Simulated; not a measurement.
# Tl2Ce6YRb, PBE: a self-consistent calculation at fixed positions

Program: an electronic-structure code (development build), plane waves with its own PAW datasets. The cell is disordered. It was generated, and needn't be a real material.

## Input

Lengths are in Å, energies in eV and positions fractional. Keys for the starting density, mixing and convergence are left out.

```yaml
crystal:
  lattice:
    - [7.191545, 1.52926, -1.150366]
    - [-0.201702, 6.543619, 1.111739]
    - [-0.484877, -0.580763, 6.68236]
  atoms:
    - { symbol: Tl, position: [0.419368, 0.794338, 0.942293] }
    - { symbol: Tl, position: [0.624279, 0.178526, 0.689656] }
    - { symbol: Ce, position: [0.570742, 0.761826, 0.58972] }
    - { symbol: Ce, position: [0.024076, 0.076735, 0.918304] }
    - { symbol: Ce, position: [0.982896, 0.735113, 0.571864] }
    - { symbol: Ce, position: [0.326421, 0.413523, 0.823301] }
    - { symbol: Ce, position: [0.184413, 0.107308, 0.498627] }
    - { symbol: Ce, position: [0.789949, 0.466467, 0.209605] }
    - { symbol: "Y", position: [0.457332, 0.095304, 0.203573] }
    - { symbol: Rb, position: [0.260851, 0.547949, 0.279402] }
kpoints:
  mp_grid: { grid: [3, 3, 3], shift: [0.0, 0.5, 0.0] }
magnetization:
  spin_polarized: false
scf:
  occupations: { method: fermi_dirac }
  lower_state_search: "off"
hamiltonian:
  pseudopotentials: { kind: paw }
  xc: pbe
basis:
  ecutwfc: 420
```

## Result

- Free energy: -69451.6681 eV per cell, -6945.1668 eV per atom (its zero depends on the PAW datasets)
- Energy extrapolated to zero smearing: -69450.9765 eV per cell
- Valence electrons: 118
- k-points at the start of the run: 14
- Spin: not polarised

Electrons near each atom are the smooth valence density's integral over a sphere (radii in Å: Tl 1.40, Ce 1.40, Y 1.40, Rb 1.40). The spheres may overlap, only waves up to 11 Å⁻¹ are summed, and the values aren't ionic charges.

| Atom | Electrons |
|---|---|
| Tl 1 | 11.63 |
| Tl 2 | 11.50 |
| Ce 3 | 9.54 |
| Ce 4 | 9.40 |
| Ce 5 | 9.53 |
| Ce 6 | 9.63 |
| Ce 7 | 9.55 |
| Ce 8 | 9.32 |
| Y 9 | 9.10 |
| Rb 10 | 7.61 |

Long-wave Fourier components of the smooth valence density, as its integral over the cell times exp(-iG·r), in electrons:

| h k l | d, Å | Re | Im |
|---|---|---|---|
| 1 0 0 | 7.113 | -15.2 | -12.1 |
| 0 1 0 | 6.517 | 6.77 | -0.55 |
| 0 0 1 | 6.476 | -3.74 | 11.8 |
| 1 0 -1 | 5.552 | -5.98 | -1.60 |
| 1 1 0 | 5.282 | -1.96 | -3.68 |
| 0 1 1 | 4.908 | -2.37 | 5.64 |
| 1 -1 0 | 4.438 | -2.39 | -0.67 |
| 0 1 -1 | 4.333 | 0.20 | -11.9 |
| 1 1 -1 | 4.288 | 18.0 | -16.8 |
| 1 0 1 | 4.273 | -7.05 | -8.38 |
| 1 -1 -1 | 4.167 | 5.48 | 2.32 |
| 1 1 1 | 3.923 | 0.92 | -0.17 |
| 2 0 0 | 3.557 | 7.20 | 0.94 |
| 2 0 -1 | 3.523 | -5.65 | 8.00 |

This state isn't known to be the ground state.
